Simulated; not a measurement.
# CdMgC2O5Au, r2SCAN: a self-consistent calculation at fixed positions

Program: an electronic-structure code (development build), plane waves with its own PAW datasets. The cell is a crystal's, with a point defect. It was generated, and needn't be a real material.

## Input

Lengths are in Å, energies in eV and positions fractional. Keys for the starting density, mixing and convergence are left out.

```yaml
crystal:
  lattice:
    - [2.540003, 4.316798, -0.006343]
    - [-2.572587, 4.33561, -0.055804]
    - [0.064844, -2.923297, 5.478609]
  atoms:
    - { symbol: Cd, position: [0.011327, 0.002416, 0.007853] }
    - { symbol: Mg, position: [0.454474, 0.529525, 0.48702] }
    - { symbol: C, position: [0.209668, 0.285785, 0.759388] }
    - { symbol: C, position: [0.730496, 0.771222, 0.257091] }
    - { symbol: O, position: [0.806784, 0.773986, 0.882907] }
    - { symbol: O, position: [0.371335, 0.745099, 0.860339] }
    - { symbol: Au, position: [0.736204, 0.353364, 0.816809] }
    - { symbol: O, position: [0.224562, 0.232204, 0.196725] }
    - { symbol: O, position: [0.707208, 0.250633, 0.172662] }
    - { symbol: O, position: [0.226683, 0.691575, 0.153262] }
kpoints:
  mp_grid: { grid: [4, 4, 4], shift: [0.0, 0.5, 0.0] }
magnetization:
  spin_polarized: false
scf:
  occupations: { method: fermi_dirac }
  lower_state_search: "off"
hamiltonian:
  pseudopotentials: { kind: paw }
  xc: r2scan
total_charge: 2
basis:
  ecutwfc: 500
```

## Result

- Free energy: -26684.6901 eV per cell, -2668.4690 eV per atom (its zero depends on the PAW datasets)
- Energy extrapolated to zero smearing: -26684.6156 eV per cell
- Valence electrons: 85
- k-points at the start of the run: 32
- Spin: not polarised

Electrons near each atom are the smooth valence density's integral over a sphere (radii in Å: Cd 1.40, Mg 1.40, C 1.06, O 0.95, Au 1.40). The spheres may overlap, only waves up to 11 Å⁻¹ are summed, and the values aren't ionic charges.

| Atom | Electrons |
|---|---|
| Cd 1 | 21.93 |
| Mg 2 | 9.10 |
| C 3 | 2.74 |
| C 4 | 2.62 |
| O 5 | 5.75 |
| O 6 | 5.59 |
| Au 7 | 18.31 |
| O 8 | 5.65 |
| O 9 | 5.49 |
| O 10 | 5.51 |

Long-wave Fourier components of the smooth valence density, as its integral over the cell times exp(-iG·r), in electrons:

| h k l | d, Å | Re | Im |
|---|---|---|---|
| 0 0 1 | 5.457 | 30.3 | 6.46 |
| 1 0 0 | 4.248 | 5.66 | 7.02 |
| 0 1 0 | 4.237 | -1.70 | -5.80 |
| 1 1 -1 | 4.197 | 5.00 | -10.4 |
| 0 1 -1 | 3.925 | 16.2 | 6.48 |
| 1 0 -1 | 3.852 | 34.0 | 7.36 |
| 1 1 0 | 3.802 | 33.0 | -6.36 |
| 1 0 1 | 3.007 | 7.46 | 2.88 |
| 1 1 -2 | 2.994 | 8.51 | 2.31 |
| 0 1 1 | 2.966 | 18.2 | -6.44 |
| 0 0 2 | 2.728 | 0.90 | 6.53 |
| 0 1 -2 | 2.661 | 14.4 | 15.5 |
| 1 0 -2 | 2.612 | 17.5 | -2.21 |
| 1 1 1 | 2.593 | 17.7 | 1.22 |

This state isn't known to be the ground state.
